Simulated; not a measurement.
# S8Sr4Ge2, a composed functional: a self-consistent calculation at fixed positions

Program: an electronic-structure code (development build), plane waves with its own PAW datasets. The cell is a known structure type with other elements put in, then strained and with its atoms displaced. It was generated, and needn't be a real material.

## Input

Lengths are in Å, energies in eV and positions fractional. Keys for the starting density, mixing and convergence are left out.

```yaml
crystal:
  lattice:
    - [-9.864013, -0.061185, 0.065358]
    - [-0.054913, -5.035399, 3.513804]
    - [0.007813, 5.079375, 3.576366]
  atoms:
    - { symbol: S, position: [0.433585, 0.137646, 0.583883] }
    - { symbol: S, position: [0.573998, 0.597716, 0.126499] }
    - { symbol: S, position: [0.070671, 0.208772, 0.589127] }
    - { symbol: S, position: [0.923262, 0.56304, 0.096229] }
    - { symbol: Sr, position: [0.751353, 0.343583, 0.742615] }
    - { symbol: Sr, position: [0.240608, 0.716686, 0.30645] }
    - { symbol: S, position: [0.76966, 0.82593, 0.678697] }
    - { symbol: S, position: [0.251689, 0.71712, 0.81748] }
    - { symbol: Ge, position: [0.745388, 0.742674, 0.268445] }
    - { symbol: Ge, position: [0.249291, 0.355591, 0.783512] }
    - { symbol: S, position: [0.748769, 0.11519, 0.276236] }
    - { symbol: S, position: [0.252473, 0.265533, 0.107762] }
    - { symbol: Sr, position: [0.99409, 0.994093, 0.982182] }
    - { symbol: Sr, position: [0.482882, 0.010819, 0.986752] }
kpoints:
  mp_grid: { grid: [2, 3, 3], shift: [0.5, 0.5, 0.0] }
magnetization:
  spin_polarized: false
scf:
  occupations: { method: methfessel_paxton, width: 0.0282 }
  lower_state_search: "off"
hamiltonian:
  pseudopotentials: { kind: paw }
  xc: { exchange: slater, correlation: pbe }
basis:
  ecutwfc: 420
```

## Result

- Free energy: -28805.9724 eV per cell, -2057.5695 eV per atom (its zero depends on the PAW datasets)
- Energy extrapolated to zero smearing: -28805.9724 eV per cell
- Valence electrons: 116
- k-points at the start of the run: 9
- Spin: not polarised

Electrons near each atom are the smooth valence density's integral over a sphere (radii in Å: S 1.32, Sr 1.40, Ge 1.40). The spheres may overlap, only waves up to 11 Å⁻¹ are summed, and the values aren't ionic charges.

| Atom | Electrons |
|---|---|
| S 1 | 5.20 |
| S 2 | 5.52 |
| S 3 | 5.27 |
| S 4 | 5.38 |
| Sr 5 | 8.09 |
| Sr 6 | 8.04 |
| S 7 | 5.21 |
| S 8 | 5.37 |
| Ge 9 | 13.64 |
| Ge 10 | 13.45 |
| S 11 | 5.30 |
| S 12 | 5.40 |
| Sr 13 | 8.05 |
| Sr 14 | 8.08 |

Long-wave Fourier components of the smooth valence density, as the integral over the cell of the density times exp(-iG·r), in electrons:

| h k l | d, Å | Re | Im |
|---|---|---|---|
| 1 0 0 | 9.863 | 0.73 | -0.12 |
| 0 0 1 | 5.840 | 15.4 | 1.66 |
| 0 1 0 | 5.771 | 1.77 | 0.64 |
| 0 1 -1 | 5.057 | -25.2 | 4.06 |
| 1 0 1 | 5.033 | 16.1 | -2.38 |
| 1 1 0 | 5.021 | -16.7 | 5.02 |
| 1 0 -1 | 5.016 | -15.7 | -5.42 |
| 1 -1 0 | 4.942 | 12.8 | 5.61 |
| 2 0 0 | 4.931 | -30.4 | 1.80 |
| 1 1 -1 | 4.523 | 1.55 | -1.77 |
| 1 -1 1 | 4.477 | 0.66 | -4.18 |
| 2 1 0 | 3.783 | 18.7 | -2.97 |
| 2 0 1 | 3.775 | 7.08 | 2.16 |
| 2 0 -1 | 3.761 | 12.1 | 2.17 |

This state isn't known to be the ground state.
